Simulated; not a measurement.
# Pd2LaAl3, PBE: a self-consistent calculation at fixed positions

Program: an electronic-structure code (development build), plane waves with its own PAW datasets. The cell matches entry 1522022 of the Crystallography Open Database, at 1.023 times its volume per atom.

## Input

Lengths are in Å, energies in eV and positions fractional. Keys for the starting density, mixing and convergence are left out.

```yaml
crystal:
  lattice:
    - [5.549698, 0.0, 0.0]
    - [-2.774849, 4.806183, 0.0]
    - [0.0, 0.0, 4.258554]
  atoms:
    - { symbol: Pd, position: [0.3333, 0.6667, 0.0] }
    - { symbol: Pd, position: [0.6666, 0.3333, 0.0] }
    - { symbol: La, position: [0.0, 0.0, 0.0] }
    - { symbol: Al, position: [0.5, 0.0, 0.5] }
    - { symbol: Al, position: [0.5, 0.5, 0.5] }
    - { symbol: Al, position: [0.0, 0.5, 0.5] }
kpoints:
  mp_grid: { grid: [4, 4, 4], shift: [0.0, 0.0, 0.5] }
magnetization:
  spin_polarized: false
scf:
  occupations: { method: fermi_dirac, width: 0.1412 }
  lower_state_search: "off"
hamiltonian:
  pseudopotentials: { kind: paw }
  xc: pbe
basis:
  ecutwfc: 420
```

## Result

- Free energy: -21813.4156 eV per cell, -3635.5693 eV per atom (its zero depends on the PAW datasets)
- Energy extrapolated to zero smearing: -21813.3073 eV per cell
- Valence electrons: 56
- k-points at the start of the run: 14
- Spin: not polarised

Electrons near each atom are the smooth valence density's integral over a sphere (radii in Å: Pd 1.40, La 1.40, Al 1.40). The spheres may overlap, only waves up to 11 Å⁻¹ are summed, and the values aren't ionic charges.

| Atom | Electrons |
|---|---|
| Pd 1 | 17.41 |
| Pd 2 | 17.41 |
| La 3 | 8.20 |
| Al 4 | 2.20 |
| Al 5 | 2.20 |
| Al 6 | 2.20 |

Long-wave Fourier components of the smooth valence density, as its integral over the cell times exp(-iG·r), in electrons:

| h k l | d, Å | Re | Im |
|---|---|---|---|
| 0 1 0 | 4.806 | -9.55 | 0.00 |
| 1 0 0 | 4.806 | -9.56 | 0.00 |
| 1 -1 0 | 4.806 | -9.56 | 0.00 |
| 0 0 1 | 4.259 | 31.1 | 0.00 |
| 0 1 1 | 3.187 | -7.17 | 0.00 |
| 0 1 -1 | 3.187 | -7.17 | 0.00 |
| 1 0 1 | 3.187 | -7.18 | 0.00 |
| 1 0 -1 | 3.187 | -7.18 | 0.00 |
| 1 -1 1 | 3.187 | -7.18 | 0.00 |
| 1 -1 -1 | 3.187 | -7.18 | 0.00 |
| 1 1 0 | 2.775 | 24.8 | 0.01 |
| 1 -2 0 | 2.775 | 24.8 | 0.01 |
| 2 -1 0 | 2.775 | 24.8 | 0.01 |
| 0 2 0 | 2.403 | -6.74 | 0.00 |

This state isn't known to be the ground state.
